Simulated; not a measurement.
# NiMo2Si2, a composed functional: a self-consistent calculation at fixed positions

Program: an electronic-structure code (development build), plane waves with its own PAW datasets. The cell is a known structure type with other elements put in, then strained and with its atoms displaced. It was generated, and needn't be a real material.

## Input

Lengths are in Å, energies in eV and positions fractional. Keys for the starting density, mixing and convergence are left out.

```yaml
crystal:
  lattice:
    - [-0.034255, 0.05171, 3.521678]
    - [3.775923, -2.444876, 1.685767]
    - [3.82501, 2.467923, -1.761924]
  atoms:
    - { symbol: Ni, position: [0.988442, 0.994999, 0.991853] }
    - { symbol: Mo, position: [0.505927, 0.717877, 0.693893] }
    - { symbol: Mo, position: [0.488958, 0.293566, 0.28509] }
    - { symbol: Si, position: [0.786504, 0.716243, 0.298423] }
    - { symbol: Si, position: [0.212614, 0.297786, 0.69003] }
kpoints:
  mp_grid: { grid: [6, 4, 4], shift: [0.5, 0.0, 0.0] }
magnetization:
  spin_polarized: false
scf:
  occupations: { method: fermi_dirac }
  lower_state_search: "off"
hamiltonian:
  pseudopotentials: { kind: paw }
  xc: { exchange: rpw86, correlation: pbe }
basis:
  ecutwfc: 420
```

## Result

- Free energy: -17156.7182 eV per cell, -3431.3436 eV per atom (its zero depends on the PAW datasets)
- Energy extrapolated to zero smearing: -17156.6490 eV per cell
- Valence electrons: 54
- k-points at the start of the run: 48
- Spin: not polarised

Electrons near each atom are the smooth valence density's integral over a sphere (radii in Å: Ni 1.38, Mo 1.40, Si 1.40). The spheres may overlap, only waves up to 11 Å⁻¹ are summed, and the values aren't ionic charges.

| Atom | Electrons |
|---|---|
| Ni 1 | 18.20 |
| Mo 2 | 12.73 |
| Mo 3 | 12.69 |
| Si 4 | 4.44 |
| Si 5 | 4.38 |

Long-wave Fourier components of the smooth valence density, as its integral over the cell times exp(-iG·r), in electrons:

| h k l | d, Å | Re | Im |
|---|---|---|---|
| 0 0 1 | 4.168 | 8.27 | 0.35 |
| 0 1 0 | 4.143 | 9.58 | 0.71 |
| 0 1 1 | 3.800 | 2.21 | 0.71 |
| 1 0 -1 | 3.219 | 16.9 | 0.13 |
| 1 1 0 | 3.170 | 14.3 | 1.52 |
| 1 0 0 | 2.912 | -1.00 | 0.75 |
| 1 1 -1 | 2.832 | -0.35 | 1.89 |
| 0 1 -1 | 2.481 | 23.5 | -1.41 |
| 1 -1 -1 | 2.326 | 21.2 | -0.24 |
| 1 1 1 | 2.297 | 21.5 | 2.26 |
| 1 0 -2 | 2.292 | 20.7 | -1.38 |
| 0 1 2 | 2.262 | 18.8 | 2.27 |
| 0 2 1 | 2.250 | 18.5 | 1.28 |
| 1 2 0 | 2.249 | 21.2 | 1.00 |

This state isn't known to be the ground state.
